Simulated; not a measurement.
# Fe2AlB2, r2SCAN: a self-consistent calculation at fixed positions

Program: an electronic-structure code (development build), plane waves with its own PAW datasets. The cell is a known structure type with other elements put in, at an estimated volume. It was generated, and needn't be a real material.

## Input

Lengths are in Å, energies in eV and positions fractional. Keys for the starting density, mixing and convergence are left out.

```yaml
crystal:
  lattice:
    - [2.84796399, 0.0, 0.0]
    - [1.423982, -5.38648812, 0.0]
    - [0.0, 0.0, -2.82375966]
  atoms:
    - { symbol: Fe, position: [0.14491, 0.71018, 0.0] }
    - { symbol: Fe, position: [0.85509, 0.28982, 0.0] }
    - { symbol: Al, position: [0.5, 0.0, 0.5] }
    - { symbol: B, position: [0.2937, 0.4126, 0.5] }
    - { symbol: B, position: [0.7063, 0.5874, 0.5] }
kpoints:
  mp_grid: { grid: [6, 4, 6], shift: [0.5, 0.5, 0.0] }
magnetization:
  spin_polarized: false
scf:
  occupations: { method: fermi_dirac }
  lower_state_search: "off"
hamiltonian:
  pseudopotentials: { kind: paw }
  xc: r2scan
basis:
  ecutwfc: 500
```

## Result

- Free energy: -9826.0518 eV per cell, -1965.2104 eV per atom (its zero depends on the PAW datasets)
- Energy extrapolated to zero smearing: -9825.9780 eV per cell
- Valence electrons: 41
- k-points at the start of the run: 48
- Spin: not polarised

Electrons near each atom are the smooth valence density's integral over a sphere (radii in Å: Fe 1.40, Al 1.40, B 1.15). The spheres may overlap, only waves up to 11 Å⁻¹ are summed, and the values aren't ionic charges.

| Atom | Electrons |
|---|---|
| Fe 1 | 16.67 |
| Fe 2 | 16.67 |
| Al 3 | 2.76 |
| B 4 | 3.60 |
| B 5 | 3.60 |

Long-wave Fourier components of the smooth valence density, as its integral over the cell times exp(-iG·r), in electrons:

| h k l | d, Å | Re | Im |
|---|---|---|---|
| 0 1 0 | 5.386 | -9.23 | 0.00 |
| 0 0 1 | 2.824 | 19.3 | 0.00 |
| 1 0 0 | 2.753 | 12.4 | 0.00 |
| 1 1 0 | 2.753 | 12.4 | 0.00 |
| 0 2 0 | 2.693 | -17.5 | 0.00 |
| 0 1 1 | 2.501 | -3.47 | 0.00 |
| 0 1 -1 | 2.501 | -3.47 | 0.00 |
| 1 2 0 | 2.231 | -15.9 | 0.00 |
| 1 -1 0 | 2.231 | -15.9 | 0.00 |
| 1 0 1 | 1.971 | 10.3 | 0.00 |
| 1 0 -1 | 1.971 | 10.3 | 0.00 |
| 1 1 1 | 1.971 | 10.3 | 0.00 |
| 1 1 -1 | 1.971 | 10.3 | 0.00 |
| 0 2 1 | 1.949 | -14.6 | 0.00 |

This state isn't known to be the ground state.
